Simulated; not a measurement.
# Fe2O2Br2, a composed functional: a self-consistent calculation at fixed positions

Program: an electronic-structure code (development build), plane waves with its own PAW datasets. The cell is a known structure type with other elements put in, at an estimated volume. It was generated, and needn't be a real material.

## Input

Lengths are in Å, energies in eV and positions fractional. Keys for the starting density, mixing and convergence are left out.

```yaml
crystal:
  lattice:
    - [3.748083, 0.0, 0.0]
    - [0.0, 3.451166, 0.0]
    - [0.0, 0.0, 8.441351]
  atoms:
    - { symbol: Fe, position: [0.25, 0.75, 0.1108], spin: -4.0 }
    - { symbol: Fe, position: [0.75, 0.25, 0.8892], spin: 4.0 }
    - { symbol: O, position: [0.25, 0.25, 0.945] }
    - { symbol: O, position: [0.75, 0.75, 0.055] }
    - { symbol: Br, position: [0.25, 0.25, 0.328] }
    - { symbol: Br, position: [0.75, 0.75, 0.672] }
kpoints:
  mp_grid: { grid: [5, 5, 2], shift: [0, 0, 0] }
magnetization:
  spin_polarized: true
scf:
  occupations: { method: fermi_dirac }
hamiltonian:
  pseudopotentials: { kind: paw }
  xc: { preset: r2scan0, exx: 0.118 }
basis:
  ecutwfc: 500
```

## Result

- Free energy: -15694.2293 eV per cell, -2615.7049 eV per atom (its zero depends on the PAW datasets)
- Energy extrapolated to zero smearing: -15694.2293 eV per cell
- Valence electrons: 58
- k-points at the start of the run: 18
- Spin: collinear
- Total spin moment of the cell: about 0.0 μB

Electrons near each atom are the smooth valence density's integral over a sphere (radii in Å: Fe 1.40, O 0.95, Br 1.40). The spheres may overlap, only waves up to 11 Å⁻¹ are summed, and the values aren't ionic charges. The spin moments are the program's own, from other spheres that don't overlap.

| Atom | Electrons | Spin moment, μB |
|---|---|---|
| Fe 1 | 15.44 | -3.88 |
| Fe 2 | 15.44 | 3.88 |
| O 3 | 5.76 | 0.07 |
| O 4 | 5.76 | -0.07 |
| Br 5 | 6.14 | -0.20 |
| Br 6 | 6.14 | 0.20 |

Long-wave Fourier components of the smooth valence density, as its integral over the cell times exp(-iG·r), in electrons:

| h k l | d, Å | Re | Im |
|---|---|---|---|
| 0 0 1 | 8.441 | 28.1 | 0.00 |
| 0 0 2 | 4.221 | 7.57 | 0.00 |
| 1 0 1 | 3.426 | -18.1 | 0.00 |
| 1 0 -1 | 3.426 | 18.1 | 0.00 |
| 0 1 1 | 3.195 | 12.2 | 0.00 |
| 0 1 -1 | 3.195 | -12.2 | 0.00 |
| 0 0 3 | 2.814 | -1.23 | 0.00 |
| 1 0 2 | 2.803 | -11.6 | 0.00 |
| 1 0 -2 | 2.803 | 11.6 | 0.00 |
| 0 1 2 | 2.672 | 29.5 | 0.00 |
| 0 1 -2 | 2.672 | -29.5 | 0.00 |
| 1 1 0 | 2.539 | 8.24 | 0.00 |
| 1 -1 0 | 2.539 | -8.24 | 0.00 |
| 1 1 1 | 2.431 | 9.37 | 0.00 |

This state isn't known to be the ground state. A hybrid can settle in a wrong state on a partly filled d or f shell, so these values are doubtful.
